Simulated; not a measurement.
# Ge3Ru2Co, a composed functional: a self-consistent calculation at fixed positions

Program: an electronic-structure code (development build), plane waves with its own PAW datasets. The cell is a crystal's, with a point defect. It was generated, and needn't be a real material.

## Input

Lengths are in Å, energies in eV and positions fractional. Keys for the starting density, mixing and convergence are left out.

```yaml
crystal:
  lattice:
    - [-0.004926, 4.107309, 0.007484]
    - [4.098933, -0.004926, -0.006225]
    - [2.054261, 2.042468, -4.805268]
  atoms:
    - { symbol: Ge, position: [0.988335, 0.00928, 0.008377] }
    - { symbol: Ru, position: [0.740228, 0.233523, 0.500028], spin: 2.0 }
    - { symbol: Ru, position: [0.263742, 0.750301, 0.503051], spin: 2.0 }
    - { symbol: Ge, position: [0.385989, 0.391697, 0.239501] }
    - { symbol: Ge, position: [0.631273, 0.603057, 0.737043] }
    - { symbol: Co, position: [0.939374, 0.492533, 0.989812], spin: 3.0 }
kpoints:
  mp_grid: { grid: [3, 3, 2], shift: [0, 0, 0] }
magnetization:
  spin_polarized: true
scf:
  occupations: { method: cold, width: 0.1918 }
hamiltonian:
  pseudopotentials: { kind: paw }
  xc: { exchange: pbe, correlation: pbe, exx: { coeff: 0.105 } }
basis:
  ecutwfc: 420
```

## Result

The hybrid ran on the mesh above. Its free energy and density were then corrected to a 5×5×4 mesh, by adding the change that a PBE run showed between the two meshes.

- Free energy: -29766.2704 eV per cell, -4961.0451 eV per atom (its zero depends on the PAW datasets)
- Valence electrons: 91
- k-points at the start of the run: 10
- Spin: collinear, with every site's spin moment under 0.01 μB

Electrons near each atom are the smooth valence density's integral over a sphere (radii in Å: Ge 1.40, Ru 1.40, Co 1.39). The spheres may overlap, only waves up to 11 Å⁻¹ are summed, and the values aren't ionic charges.

| Atom | Electrons |
|---|---|
| Ge 1 | 13.51 |
| Ru 2 | 15.60 |
| Ru 3 | 15.63 |
| Ge 4 | 13.93 |
| Ge 5 | 14.09 |
| Co 6 | 18.32 |

Long-wave Fourier components of the smooth valence density, as its integral over the cell times exp(-iG·r), in electrons:

| h k l | d, Å | Re | Im |
|---|---|---|---|
| 0 0 1 | 4.806 | 0.49 | 0.59 |
| 1 0 0 | 3.782 | 6.56 | 6.92 |
| 0 1 1 | 3.775 | -17.9 | -4.01 |
| 1 0 1 | 3.772 | 10.4 | 5.96 |
| 0 1 0 | 3.766 | -19.1 | -1.52 |
| 1 -1 0 | 2.905 | -2.41 | -3.03 |
| 1 1 1 | 2.898 | -1.41 | -6.18 |
| 1 0 -1 | 2.531 | 32.8 | 3.20 |
| 0 1 2 | 2.528 | 12.1 | -1.13 |
| 1 0 2 | 2.522 | 29.8 | 6.64 |
| 0 1 -1 | 2.521 | 7.36 | -0.54 |
| 1 -1 -1 | 2.491 | 11.4 | -2.08 |
| 1 1 0 | 2.482 | 16.2 | -4.17 |
| 1 1 2 | 2.481 | 11.9 | -6.81 |

This state isn't known to be the ground state.
